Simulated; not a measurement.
# V2Li2Cr2O, PBE +U: a self-consistent calculation at fixed positions

Program: an electronic-structure code (development build), plane waves with its own PAW datasets. The cell is a known structure type with other elements put in, at an estimated volume. It was generated, and needn't be a real material.

## Input

Lengths are in Å, energies in eV and positions fractional. Keys for the starting density, mixing and convergence are left out.

```yaml
crystal:
  lattice:
    - [0.0, 3.51411573, 0.0]
    - [3.51411573, 0.0, 0.0]
    - [1.75705736, 1.75705736, -7.00602788]
  atoms:
    - { symbol: V, position: [0.12149, 0.12149, 0.75702] }
    - { symbol: V, position: [0.87851, 0.87851, 0.24298] }
    - { symbol: Li, position: [0.3188, 0.3188, 0.3624] }
    - { symbol: Li, position: [0.6812, 0.6812, 0.6376] }
    - { symbol: Cr, position: [0.5, 0.0, 0.0] }
    - { symbol: Cr, position: [0.0, 0.5, 0.0] }
    - { symbol: O, position: [0.5, 0.5, 0.0] }
kpoints:
  mp_grid: { grid: [5, 5, 3], shift: [0.0, 0.0, 0.5] }
magnetization:
  spin_polarized: true
scf:
  occupations: { method: fermi_dirac, width: 0.0367 }
hamiltonian:
  pseudopotentials: { kind: paw }
  xc: pbe
  hubbard:
    projectors: all-electron-ortho-atomic
    sites:
      - { species: Cr, l: d, u_eff: 6.38 }
      - { species: V, l: d, u_eff: 4.7 }
basis:
  ecutwfc: 420
```

## Result

- Free energy: -13535.7120 eV per cell, -1933.6731 eV per atom (its zero depends on the PAW datasets)
- Energy extrapolated to zero smearing: -13535.7070 eV per cell
- Valence electrons: 66
- k-points at the start of the run: 38 (the crystal's symmetry wasn't imposed)
- Spin: collinear
- Total spin moment of the cell: about 0.6 μB

Electrons near each atom are the smooth valence density's integral over a sphere (radii in Å: V 1.40, Li 1.40, Cr 1.40, O 0.95). The spheres may overlap, only waves up to 11 Å⁻¹ are summed, and the values aren't ionic charges. The spin moments are the program's own, from other spheres that don't overlap.

| Atom | Electrons | Spin moment, μB |
|---|---|---|
| V 1 | 12.40 | 2.80 |
| V 2 | 12.40 | 2.80 |
| Li 3 | 2.91 | 0.11 |
| Li 4 | 2.91 | 0.11 |
| Cr 5 | 15.16 | -2.53 |
| Cr 6 | 15.16 | -2.53 |
| O 7 | 6.19 | 0.08 |

Long-wave Fourier components of the smooth valence density, as its integral over the cell times exp(-iG·r), in electrons:

| h k l | d, Å | Re | Im |
|---|---|---|---|
| 0 0 1 | 7.006 | 29.0 | 0.00 |
| 0 0 2 | 3.503 | 6.25 | 0.00 |
| 0 1 0 | 3.409 | 6.91 | 0.00 |
| 1 0 0 | 3.409 | 6.91 | 0.00 |
| 0 1 1 | 3.409 | 6.91 | 0.00 |
| 1 0 1 | 3.409 | 6.91 | 0.00 |
| 0 1 -1 | 2.808 | -11.2 | 0.00 |
| 1 0 -1 | 2.808 | -11.2 | 0.00 |
| 0 1 2 | 2.808 | -11.3 | 0.00 |
| 1 0 2 | 2.808 | -11.3 | 0.00 |
| 1 -1 0 | 2.485 | 5.10 | 0.00 |
| 1 1 1 | 2.485 | 5.10 | 0.00 |
| 1 1 0 | 2.342 | -13.3 | 0.00 |
| 1 -1 1 | 2.342 | -13.3 | 0.00 |

This state isn't known to be the ground state.
